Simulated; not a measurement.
# NaRuSe2, PBE with spin-orbit coupling: a self-consistent calculation at fixed positions

Program: an electronic-structure code (development build), plane waves with its own PAW datasets. The cell is a known structure type with other elements put in, then strained and with its atoms displaced. It was generated, and needn't be a real material.

## Input

Lengths are in Å, energies in eV and positions fractional. Keys for the starting density, mixing and convergence are left out.

```yaml
crystal:
  lattice:
    - [1.881918, 3.327564, 0.111724]
    - [-1.830832, 3.29807, 0.023813]
    - [0.143107, -2.066002, 6.799578]
  atoms:
    - { symbol: Na, position: [0.402927, 0.504357, 0.488646] }
    - { symbol: Ru, position: [0.02, 0.036332, 0.991759] }
    - { symbol: Se, position: [0.228426, 0.379838, 0.801849] }
    - { symbol: Se, position: [0.773394, 0.778353, 0.230656] }
kpoints:
  mp_grid: { grid: [6, 6, 3], shift: [0.0, 0.0, 0.0] }
magnetization:
  noncollinear: true
  spin_orbit: true
scf:
  occupations: { method: cold, width: 0.2494 }
hamiltonian:
  pseudopotentials: { kind: paw_fr }
  xc: pbe
basis:
  ecutwfc: 420
```

## Result

- Free energy: -18306.1726 eV per cell, -4576.5432 eV per atom (its zero depends on the PAW datasets)
- Energy extrapolated to zero smearing: -18306.1736 eV per cell
- Valence electrons: 57
- k-points at the start of the run: 56
- Spin: spinor wavefunctions, with every site's spin moment under 0.01 μB

Electrons near each atom are the smooth valence density's integral over a sphere (radii in Å: Na 1.40, Ru 1.40, Se 1.40). The spheres may overlap, only waves up to 11 Å⁻¹ are summed, and the values aren't ionic charges.

| Atom | Electrons |
|---|---|
| Na 1 | 8.41 |
| Ru 2 | 15.02 |
| Se 3 | 15.20 |
| Se 4 | 15.03 |

Long-wave Fourier components of the smooth valence density, as its integral over the cell times exp(-iG·r), in electrons:

| h k l | d, Å | Re | Im |
|---|---|---|---|
| 0 0 1 | 6.835 | 12.6 | -0.55 |
| 0 0 2 | 3.417 | -3.26 | 6.46 |
| 1 1 -1 | 3.247 | 2.55 | -7.07 |
| 1 0 0 | 3.246 | 7.85 | -5.24 |
| 1 1 0 | 3.188 | -4.30 | 11.0 |
| 0 1 0 | 3.168 | -3.12 | 1.26 |
| 0 1 -1 | 3.087 | -4.19 | 5.12 |
| 1 0 -1 | 3.050 | -5.12 | -0.29 |
| 1 0 1 | 2.827 | 34.8 | 1.18 |
| 1 1 -2 | 2.731 | 32.3 | -6.94 |
| 0 1 1 | 2.700 | 29.1 | -10.9 |
| 1 1 1 | 2.629 | -3.22 | -1.94 |
| 0 1 -2 | 2.557 | -0.68 | -0.93 |
| 1 0 -2 | 2.478 | -8.02 | -6.64 |

A later search on this cell and these settings reached a state 4.9 meV per atom lower, so the state above isn't the ground state.
